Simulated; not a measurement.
# Fe2O2Br2, r2SCAN0: a self-consistent calculation at fixed positions

Program: an electronic-structure code (development build), plane waves with its own PAW datasets. The cell is a known structure type with other elements put in, then strained and with its atoms displaced. It was generated, and needn't be a real material.

## Input

Lengths are in Å, energies in eV and positions fractional. Keys for the starting density, mixing and convergence are left out.

```yaml
crystal:
  lattice:
    - [3.855753, 0.012619, 0.032456]
    - [0.012619, 3.633779, -0.118805]
    - [0.057622, -0.210926, 6.727065]
  atoms:
    - { symbol: Fe, position: [0.040002, 0.478756, 0.118059], spin: 4.0 }
    - { symbol: Fe, position: [0.529144, 0.060511, 0.835596], spin: -4.0 }
    - { symbol: O, position: [0.893996, 0.946214, 0.981317], spin: 0.0 }
    - { symbol: O, position: [0.469354, 0.493697, 0.010745], spin: 0.0 }
    - { symbol: Br, position: [0.991331, 0.506086, 0.623939], spin: 0.0 }
    - { symbol: Br, position: [0.468813, 0.060261, 0.375652], spin: 0.0 }
kpoints:
  mp_grid: { grid: [5, 5, 3], shift: [0, 0, 0] }
magnetization:
  spin_polarized: true
scf:
  occupations: { method: fermi_dirac }
hamiltonian:
  pseudopotentials: { kind: paw }
  xc: r2scan0
basis:
  ecutwfc: 500
```

## Result

- Free energy: -15687.9306 eV per cell, -2614.6551 eV per atom (its zero depends on the PAW datasets)
- Energy extrapolated to zero smearing: -15687.9306 eV per cell
- Valence electrons: 58
- k-points at the start of the run: 38
- Spin: collinear
- Total spin moment of the cell: about 0.0 μB

Electrons near each atom are the smooth valence density's integral over a sphere (radii in Å: Fe 1.40, O 0.95, Br 1.40). The spheres may overlap, only waves up to 11 Å⁻¹ are summed, and the values aren't ionic charges. The spin moments are the program's own, from other spheres that don't overlap.

| Atom | Electrons | Spin moment, μB |
|---|---|---|
| Fe 1 | 15.23 | 3.80 |
| Fe 2 | 15.37 | -3.75 |
| O 3 | 5.77 | -0.04 |
| O 4 | 5.79 | 0.06 |
| Br 5 | 6.15 | -0.12 |
| Br 6 | 6.14 | 0.06 |

Long-wave Fourier components of the smooth valence density, as its integral over the cell times exp(-iG·r), in electrons:

| h k l | d, Å | Re | Im |
|---|---|---|---|
| 0 0 1 | 6.716 | 21.1 | 2.92 |
| 1 0 0 | 3.855 | -1.15 | 0.80 |
| 0 1 0 | 3.628 | -1.25 | -5.96 |
| 1 0 1 | 3.369 | -3.43 | -10.5 |
| 0 0 2 | 3.358 | 5.03 | -0.85 |
| 1 0 -1 | 3.319 | 6.29 | 13.1 |
| 0 1 -1 | 3.281 | -4.54 | -14.4 |
| 0 1 1 | 3.110 | -1.50 | 11.9 |
| 1 1 0 | 2.652 | -17.0 | 11.7 |
| 1 -1 0 | 2.632 | -15.5 | 2.52 |
| 1 0 2 | 2.554 | 0.43 | -20.6 |
| 0 1 -2 | 2.547 | -8.06 | -20.6 |
| 1 0 -2 | 2.511 | 8.98 | 21.3 |
| 1 -1 1 | 2.501 | 1.76 | 2.32 |

This state isn't known to be the ground state. A hybrid can settle in a wrong state on a partly filled d or f shell, so these values are doubtful.
